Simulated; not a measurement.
# N2Sb2As2FeKF3, PBE: a self-consistent calculation at fixed positions

Program: an electronic-structure code (development build), plane waves with its own PAW datasets. The cell is a stack of two films. It was generated, and needn't be a real material.

## Input

Lengths are in Å, energies in eV and positions fractional. Keys for the starting density, mixing and convergence are left out.

```yaml
crystal:
  lattice:
    - [4.039548, 0.033435, -0.003726]
    - [-0.033435, -4.037744, 0.027575]
    - [-0.011981, -0.088673, 13.190217]
  atoms:
    - { symbol: "N", position: [0.085453, 0.548694, 0.258854] }
    - { symbol: "N", position: [0.568935, 0.988755, 0.490714] }
    - { symbol: Sb, position: [0.59823, 0.479166, 0.084792] }
    - { symbol: Sb, position: [0.02587, 0.95018, 0.095594] }
    - { symbol: As, position: [0.086546, 0.50845, 0.446829] }
    - { symbol: As, position: [0.61006, 0.015077, 0.273628] }
    - { symbol: Fe, position: [0.145973, 0.050611, 0.679043] }
    - { symbol: K, position: [0.591806, 0.492389, 0.883988] }
    - { symbol: F, position: [0.628841, 0.073168, 0.69652] }
    - { symbol: F, position: [0.259842, 0.06019, 0.857399] }
    - { symbol: F, position: [0.18372, 0.588294, 0.67253] }
kpoints:
  mp_grid: { grid: [5, 5, 2], shift: [0.5, 0.0, 0.0] }
magnetization:
  spin_polarized: false
scf:
  occupations: { method: gaussian, width: 0.1059 }
  lower_state_search: "off"
hamiltonian:
  pseudopotentials: { kind: paw }
  xc: pbe
basis:
  ecutwfc: 420
```

## Result

- Free energy: -31880.1711 eV per cell, -2898.1974 eV per atom (its zero depends on the PAW datasets)
- Energy extrapolated to zero smearing: -31880.1289 eV per cell
- Valence electrons: 116
- k-points at the start of the run: 26
- Spin: not polarised

Electrons near each atom are the smooth valence density's integral over a sphere (radii in Å: N 1.02, Sb 1.40, As 1.40, Fe 1.40, K 1.40, F 0.96). The spheres may overlap, only waves up to 11 Å⁻¹ are summed, and the values aren't ionic charges.

| Atom | Electrons |
|---|---|
| N 1 | 4.31 |
| N 2 | 4.17 |
| Sb 3 | 13.28 |
| Sb 4 | 13.21 |
| As 5 | 13.27 |
| As 6 | 13.45 |
| Fe 7 | 15.37 |
| K 8 | 8.01 |
| F 9 | 6.66 |
| F 10 | 6.67 |
| F 11 | 6.67 |

Long-wave Fourier components of the smooth valence density, as its integral over the cell times exp(-iG·r), in electrons:

| h k l | d, Å | Re | Im |
|---|---|---|---|
| 0 0 1 | 13.189 | 1.76 | -2.00 |
| 0 0 2 | 6.595 | -10.0 | -17.2 |
| 0 0 3 | 4.396 | 7.34 | -17.2 |
| 1 0 0 | 4.039 | 2.89 | -8.58 |
| 0 1 0 | 4.037 | 11.8 | -3.18 |
| 0 1 1 | 3.875 | 5.77 | 7.66 |
| 1 0 -1 | 3.864 | -28.3 | 8.67 |
| 1 0 1 | 3.860 | 7.39 | 13.1 |
| 0 1 -1 | 3.846 | -7.59 | -7.31 |
| 0 1 2 | 3.464 | -21.4 | -7.81 |
| 1 0 -2 | 3.447 | 6.56 | 11.0 |
| 1 0 2 | 3.442 | 3.53 | -6.96 |
| 0 1 -2 | 3.423 | -25.0 | 16.0 |
| 0 0 4 | 3.297 | -7.94 | 11.0 |

This state isn't known to be the ground state.
